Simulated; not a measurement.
# Ge4Rh4Ho4, BLYP +U: a self-consistent calculation at fixed positions

Program: an electronic-structure code (development build), plane waves with its own PAW datasets. The cell is a known structure type with other elements put in, at an estimated volume. It was generated, and needn't be a real material.

## Input

Lengths are in Å, energies in eV and positions fractional. Keys for the starting density, mixing and convergence are left out.

```yaml
crystal:
  lattice:
    - [6.824767, 0.0, 0.0]
    - [0.0, 4.206842, 0.0]
    - [0.0, 0.0, 7.510167]
  atoms:
    - { symbol: Ge, position: [0.7038, 0.25, 0.3897] }
    - { symbol: Ge, position: [0.7962, 0.75, 0.8897] }
    - { symbol: Ge, position: [0.2038, 0.25, 0.1103] }
    - { symbol: Ge, position: [0.2962, 0.75, 0.6103] }
    - { symbol: Rh, position: [0.343, 0.25, 0.43484] }
    - { symbol: Rh, position: [0.157, 0.75, 0.93484] }
    - { symbol: Rh, position: [0.843, 0.25, 0.06516] }
    - { symbol: Rh, position: [0.657, 0.75, 0.56516] }
    - { symbol: Ho, position: [0.9937, 0.25, 0.6863] }
    - { symbol: Ho, position: [0.5063, 0.75, 0.1863] }
    - { symbol: Ho, position: [0.4937, 0.25, 0.8137] }
    - { symbol: Ho, position: [0.0063, 0.75, 0.3137] }
kpoints:
  mp_grid: { grid: [3, 4, 3], shift: [0.5, 0.0, 0.0] }
magnetization:
  spin_polarized: false
scf:
  occupations: { method: fermi_dirac, width: 0.0987 }
hamiltonian:
  pseudopotentials: { kind: paw }
  xc: blyp
  hubbard:
    projectors: all-electron-ortho-atomic
    sites:
      - { species: Ho, l: f, u_eff: 3.68 }
      - { species: Rh, l: d, u_eff: 3.64 }
basis:
  ecutwfc: 420
```

## Result

- Free energy: -88238.6808 eV per cell, -7353.2234 eV per atom (its zero depends on the PAW datasets)
- Energy extrapolated to zero smearing: -88238.3929 eV per cell
- Valence electrons: 208
- k-points at the start of the run: 19 (the crystal's symmetry wasn't imposed)
- Spin: not polarised

Electrons near each atom are the smooth valence density's integral over a sphere (radii in Å: Ge 1.40, Rh 1.40, Ho 1.40). The spheres may overlap, only waves up to 11 Å⁻¹ are summed, and the values aren't ionic charges.

| Atom | Electrons |
|---|---|
| Ge 1 | 13.29 |
| Ge 2 | 13.29 |
| Ge 3 | 13.29 |
| Ge 4 | 13.29 |
| Rh 5 | 16.59 |
| Rh 6 | 16.59 |
| Rh 7 | 16.59 |
| Rh 8 | 16.59 |
| Ho 9 | 18.99 |
| Ho 10 | 18.99 |
| Ho 11 | 18.99 |
| Ho 12 | 18.99 |

Eigenvalues of the Hubbard occupation matrices (for one spin):

- Rh 5 4d: 0.82 0.83 0.86 0.87 0.88
- Rh 6 4d: 0.82 0.83 0.86 0.87 0.88
- Rh 7 4d: 0.82 0.83 0.86 0.87 0.88
- Rh 8 4d: 0.82 0.83 0.86 0.87 0.88
- Ho 9 4f: 0.01 0.26 0.99 1.00 1.00 1.00 1.00
- Ho 10 4f: 0.01 0.26 0.99 1.00 1.00 1.00 1.00
- Ho 11 4f: 0.01 0.26 0.99 1.00 1.00 1.00 1.00
- Ho 12 4f: 0.01 0.26 0.99 1.00 1.00 1.00 1.00

Long-wave Fourier components of the smooth valence density, as its integral over the cell times exp(-iG·r), in electrons:

| h k l | d, Å | Re | Im |
|---|---|---|---|
| 1 0 1 | 5.051 | 12.5 | 0.00 |
| 1 0 -1 | 5.051 | 12.5 | 0.00 |
| 0 0 2 | 3.755 | -0.61 | 0.00 |
| 0 1 1 | 3.670 | 8.92 | -0.01 |
| 0 1 -1 | 3.670 | -8.92 | 0.01 |
| 2 0 0 | 3.412 | 5.00 | 0.00 |
| 1 0 2 | 3.290 | -8.48 | 0.00 |
| 1 0 -2 | 3.290 | 8.48 | 0.00 |
| 1 1 1 | 3.232 | 4.53 | 0.00 |
| 1 1 -1 | 3.232 | 4.53 | 0.00 |
| 1 -1 1 | 3.232 | -4.53 | 0.00 |
| 1 -1 -1 | 3.232 | -4.53 | 0.00 |
| 2 0 1 | 3.107 | -1.62 | 0.00 |
| 2 0 -1 | 3.107 | 1.62 | 0.00 |

This state isn't known to be the ground state.
